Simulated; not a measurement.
# Ge4O8, r2SCAN: a self-consistent calculation at fixed positions

Program: an electronic-structure code (development build), plane waves with its own PAW datasets. The cell matches entry 2104027 of the Crystallography Open Database, at 0.966 times its volume per atom.

## Input

Lengths are in Å, energies in eV and positions fractional. Keys for the starting density, mixing and convergence are left out.

```yaml
crystal:
  lattice:
    - [4.28692589, 0.0, 0.0]
    - [0.0, 4.28692589, 0.0]
    - [0.0, 0.0, 4.28692589]
  atoms:
    - { symbol: Ge, position: [0.0, 0.0, 0.0] }
    - { symbol: Ge, position: [0.5, 0.0, 0.5] }
    - { symbol: Ge, position: [0.5, 0.5, 0.0] }
    - { symbol: Ge, position: [0.0, 0.5, 0.5] }
    - { symbol: O, position: [0.3417, 0.3417, 0.3417] }
    - { symbol: O, position: [0.1583, 0.6583, 0.8417] }
    - { symbol: O, position: [0.8417, 0.1583, 0.6583] }
    - { symbol: O, position: [0.6583, 0.8417, 0.1583] }
    - { symbol: O, position: [0.6583, 0.6583, 0.6583] }
    - { symbol: O, position: [0.8417, 0.3417, 0.1583] }
    - { symbol: O, position: [0.1583, 0.8417, 0.3417] }
    - { symbol: O, position: [0.3417, 0.1583, 0.8417] }
kpoints:
  mp_grid: { grid: [4, 4, 4], shift: [0.5, 0.5, 0.5] }
magnetization:
  spin_polarized: false
scf:
  occupations: { method: fermi_dirac, width: 0.0269 }
  lower_state_search: "off"
hamiltonian:
  pseudopotentials: { kind: paw }
  xc: r2scan
basis:
  ecutwfc: 500
```

## Result

- Free energy: -21749.7631 eV per cell, -1812.4803 eV per atom (its zero depends on the PAW datasets)
- Energy extrapolated to zero smearing: -21749.7631 eV per cell
- Valence electrons: 104
- k-points at the start of the run: 4
- Spin: not polarised

Electrons near each atom are the smooth valence density's integral over a sphere (radii in Å: Ge 1.40, O 0.95). The spheres may overlap, only waves up to 11 Å⁻¹ are summed, and the values aren't ionic charges.

| Atom | Electrons |
|---|---|
| Ge 1 | 16.73 |
| Ge 2 | 16.73 |
| Ge 3 | 16.73 |
| Ge 4 | 16.73 |
| O 5 | 6.19 |
| O 6 | 6.19 |
| O 7 | 6.19 |
| O 8 | 6.19 |
| O 9 | 6.19 |
| O 10 | 6.19 |
| O 11 | 6.19 |
| O 12 | 6.19 |

Long-wave Fourier components of the smooth valence density, as the integral over the cell of the density times exp(-iG·r), in electrons:

| h k l | d, Å | Re | Im |
|---|---|---|---|
| 1 1 1 | 2.475 | 28.9 | 0.00 |
| 1 1 -1 | 2.475 | 28.9 | 0.00 |
| 1 -1 1 | 2.475 | 28.9 | 0.00 |
| 1 -1 -1 | 2.475 | 28.9 | 0.00 |
| 0 0 2 | 2.143 | 19.9 | 0.00 |
| 0 2 0 | 2.143 | 19.9 | 0.00 |
| 2 0 0 | 2.143 | 19.9 | 0.00 |
| 0 2 1 | 1.917 | 18.3 | 0.00 |
| 0 2 -1 | 1.917 | -18.3 | 0.00 |
| 1 0 2 | 1.917 | 18.3 | 0.00 |
| 1 0 -2 | 1.917 | -18.3 | 0.00 |
| 2 1 0 | 1.917 | 18.3 | 0.00 |
| 2 -1 0 | 1.917 | -18.3 | 0.00 |
| 1 2 1 | 1.750 | -8.61 | 0.00 |

This state isn't known to be the ground state.
